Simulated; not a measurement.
# Sr2N4H8, a composed functional: a self-consistent calculation at fixed positions

Program: an electronic-structure code (development build), plane waves with its own PAW datasets. The cell is disordered. It was generated, and needn't be a real material.

## Input

Lengths are in Å, energies in eV and positions fractional. Keys for the starting density, mixing and convergence are left out.

```yaml
crystal:
  lattice:
    - [5.46127, 1.452751, -1.238436]
    - [0.662332, 5.100531, 0.098883]
    - [-0.696339, -0.375456, 6.355927]
  atoms:
    - { symbol: Sr, position: [0.715622, 0.776724, 0.877472] }
    - { symbol: Sr, position: [0.433501, 0.358622, 0.226946] }
    - { symbol: "N", position: [0.051102, 0.113704, 0.976778] }
    - { symbol: "N", position: [0.237662, 0.738477, 0.545026] }
    - { symbol: "N", position: [0.197293, 0.273025, 0.756324] }
    - { symbol: "N", position: [0.763553, 0.244722, 0.684354] }
    - { symbol: H, position: [0.029423, 0.905975, 0.706935] }
    - { symbol: H, position: [0.395915, 0.361785, 0.637572] }
    - { symbol: H, position: [0.729113, 0.278015, 0.972924] }
    - { symbol: H, position: [0.969293, 0.634598, 0.331664] }
    - { symbol: H, position: [0.18805, 0.255884, 0.480425] }
    - { symbol: H, position: [0.932708, 0.534858, 0.566984] }
    - { symbol: H, position: [0.35903, 0.85624, 0.069772] }
    - { symbol: H, position: [0.35389, 0.882647, 0.337893] }
kpoints:
  mp_grid: { grid: [4, 4, 3], shift: [0.5, 0.5, 0.0] }
magnetization:
  spin_polarized: false
scf:
  occupations: { method: fermi_dirac }
  lower_state_search: "off"
hamiltonian:
  pseudopotentials: { kind: paw }
  xc:
    exchange: { pbe: { weight: 1.0, kappa: 1.02, mu: 0.1624 } }
    correlation: pbesol
basis:
  ecutwfc: 420
```

## Result

- Free energy: -8673.3562 eV per cell, -619.5254 eV per atom (its zero depends on the PAW datasets)
- Energy extrapolated to zero smearing: -8673.2529 eV per cell
- Valence electrons: 48
- k-points at the start of the run: 24
- Spin: not polarised

Electrons near each atom are the smooth valence density's integral over a sphere (radii in Å: Sr 1.40, N 1.02, H 0.66). The spheres may overlap, only waves up to 11 Å⁻¹ are summed, and the values aren't ionic charges.

| Atom | Electrons |
|---|---|
| Sr 1 | 7.97 |
| Sr 2 | 7.96 |
| N 3 | 4.33 |
| N 4 | 4.28 |
| N 5 | 4.30 |
| N 6 | 4.36 |
| H 7 | 0.43 |
| H 8 | 0.46 |
| H 9 | 0.54 |
| H 10 | 0.50 |
| H 11 | 0.47 |
| H 12 | 0.44 |
| H 13 | 0.54 |
| H 14 | 0.48 |

Long-wave Fourier components of the smooth valence density, as its integral over the cell times exp(-iG·r), in electrons:

| h k l | d, Å | Re | Im |
|---|---|---|---|
| 0 0 1 | 6.029 | 3.46 | 8.39 |
| 1 0 0 | 5.074 | -0.94 | -2.85 |
| 0 1 0 | 4.772 | -0.98 | -5.38 |
| 1 0 -1 | 4.739 | 6.61 | -1.34 |
| 1 1 0 | 4.378 | 1.26 | 1.46 |
| 1 1 -1 | 3.977 | -11.1 | -0.32 |
| 0 1 1 | 3.891 | 3.66 | 2.65 |
| 0 1 -1 | 3.609 | 4.58 | -5.01 |
| 1 0 1 | 3.367 | -4.62 | 11.3 |
| 1 1 1 | 3.225 | 0.16 | -6.45 |
| 1 0 -2 | 3.083 | 10.0 | -1.85 |
| 0 0 2 | 3.014 | -3.06 | -0.12 |
| 1 -1 0 | 2.971 | 6.60 | 1.29 |
| 1 -1 -1 | 2.966 | 14.9 | 2.64 |

This state isn't known to be the ground state.
